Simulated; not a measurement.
# CdSe, r2SCAN with spin-orbit coupling: a self-consistent calculation at fixed positions

Program: an electronic-structure code (development build), plane waves with its own PAW datasets. The cell is a known structure type with other elements put in, then strained and with its atoms displaced. It was generated, and needn't be a real material.

## Input

Lengths are in Å, energies in eV and positions fractional. Keys for the starting density, mixing and convergence are left out.

```yaml
crystal:
  lattice:
    - [0.095121, 3.038446, 3.057477]
    - [3.218336, -0.039281, 3.191879]
    - [3.19091, 3.145421, -0.011854]
  atoms:
    - { symbol: Cd, position: [0.979798, 0.030084, 0.91115] }
    - { symbol: Se, position: [0.28586, 0.260541, 0.197642] }
kpoints:
  mp_grid: { grid: [5, 5, 5], shift: [0.0, 0.0, 0.0] }
magnetization:
  noncollinear: true
  spin_orbit: true
scf:
  occupations: { method: cold, width: 0.0189 }
hamiltonian:
  pseudopotentials: { kind: paw_fr }
  xc: r2scan
basis:
  ecutwfc: 500
```

## Result

- Free energy: -13736.1754 eV per cell, -6868.0877 eV per atom (its zero depends on the PAW datasets)
- Energy extrapolated to zero smearing: -13736.1754 eV per cell
- Valence electrons: 36
- k-points at the start of the run: 63
- Spin: spinor wavefunctions, with every site's spin moment under 0.01 μB

Electrons near each atom are the smooth valence density's integral over a sphere (radii in Å: Cd 1.40, Se 1.40). The spheres may overlap, only waves up to 11 Å⁻¹ are summed, and the values aren't ionic charges.

| Atom | Electrons |
|---|---|
| Cd 1 | 18.69 |
| Se 2 | 15.09 |

Long-wave Fourier components of the smooth valence density, as its integral over the cell times exp(-iG·r), in electrons:

| h k l | d, Å | Re | Im |
|---|---|---|---|
| 0 1 0 | 3.694 | 14.0 | -15.1 |
| 0 0 1 | 3.652 | 16.7 | -3.66 |
| 1 1 1 | 3.631 | 12.7 | 19.3 |
| 1 0 0 | 3.488 | 11.9 | -9.80 |
| 0 1 1 | 3.155 | 2.07 | 2.07 |
| 1 1 0 | 3.126 | 3.06 | 2.37 |
| 1 0 1 | 3.108 | -0.44 | 7.57 |
| 1 2 1 | 2.266 | 18.9 | 3.00 |
| 0 1 -1 | 2.259 | 15.8 | -10.6 |
| 1 1 2 | 2.240 | 13.3 | 12.3 |
| 1 -1 0 | 2.189 | 18.2 | 1.89 |
| 1 0 -1 | 2.178 | 16.5 | -8.71 |
| 2 1 1 | 2.154 | 16.4 | 4.40 |
| 1 2 0 | 1.928 | 11.2 | 4.77 |

This state isn't known to be the ground state.
